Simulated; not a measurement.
# Li3Sb, r2SCAN with spin-orbit coupling: a self-consistent calculation at fixed positions

Program: an electronic-structure code (development build), plane waves with its own PAW datasets. The cell is strained, with displaced atoms. It was generated, and needn't be a real material.

## Input

Lengths are in Å, energies in eV and positions fractional. Keys for the starting density, mixing and convergence are left out.

```yaml
crystal:
  lattice:
    - [0.015668, 3.243781, 3.241163]
    - [3.253197, -0.001519, 3.25835]
    - [3.252484, 3.260255, -0.000806]
  atoms:
    - { symbol: Li, position: [0.469001, 0.59854, 0.405725] }
    - { symbol: Li, position: [0.131842, 0.282496, 0.418023] }
    - { symbol: Li, position: [0.841578, 0.74429, 0.705107] }
    - { symbol: Sb, position: [0.045145, 0.961585, 0.029754] }
kpoints:
  mp_grid: { grid: [5, 5, 5], shift: [0.0, 0.5, 0.5] }
magnetization:
  noncollinear: true
  spin_orbit: true
scf:
  occupations: { method: gaussian, width: 0.0387 }
hamiltonian:
  pseudopotentials: { kind: paw_fr }
  xc: r2scan
basis:
  ecutwfc: 500
```

## Result

- Free energy: -7105.6532 eV per cell, -1776.4133 eV per atom (its zero depends on the PAW datasets)
- Energy extrapolated to zero smearing: -7105.6532 eV per cell
- Valence electrons: 24
- k-points at the start of the run: 63
- Spin: spinor wavefunctions, with every site's spin moment under 0.01 μB

Electrons near each atom are the smooth valence density's integral over a sphere (radii in Å: Li 1.40, Sb 1.40). The spheres may overlap, only waves up to 11 Å⁻¹ are summed, and the values aren't ionic charges.

| Atom | Electrons |
|---|---|
| Li 1 | 2.66 |
| Li 2 | 2.96 |
| Li 3 | 2.85 |
| Sb 4 | 13.33 |

Long-wave Fourier components of the smooth valence density, as its integral over the cell times exp(-iG·r), in electrons:

| h k l | d, Å | Re | Im |
|---|---|---|---|
| 0 1 0 | 3.759 | 8.16 | 3.82 |
| 0 0 1 | 3.758 | 6.35 | -2.16 |
| 1 1 1 | 3.757 | 8.84 | -2.99 |
| 1 0 0 | 3.733 | 10.7 | -3.16 |
| 1 0 1 | 3.253 | 6.10 | -1.79 |
| 1 1 0 | 3.250 | 7.94 | -1.18 |
| 0 1 1 | 3.245 | 8.99 | 1.70 |
| 0 1 -1 | 2.305 | 9.21 | 2.04 |
| 1 1 2 | 2.303 | 8.86 | -3.14 |
| 1 2 1 | 2.302 | 11.0 | -2.02 |
| 2 1 1 | 2.293 | 10.0 | -3.59 |
| 1 -1 0 | 2.292 | 9.18 | -1.85 |
| 1 0 -1 | 2.291 | 8.82 | -0.91 |
| 1 0 2 | 1.965 | 5.54 | -6.02 |

This state isn't known to be the ground state.
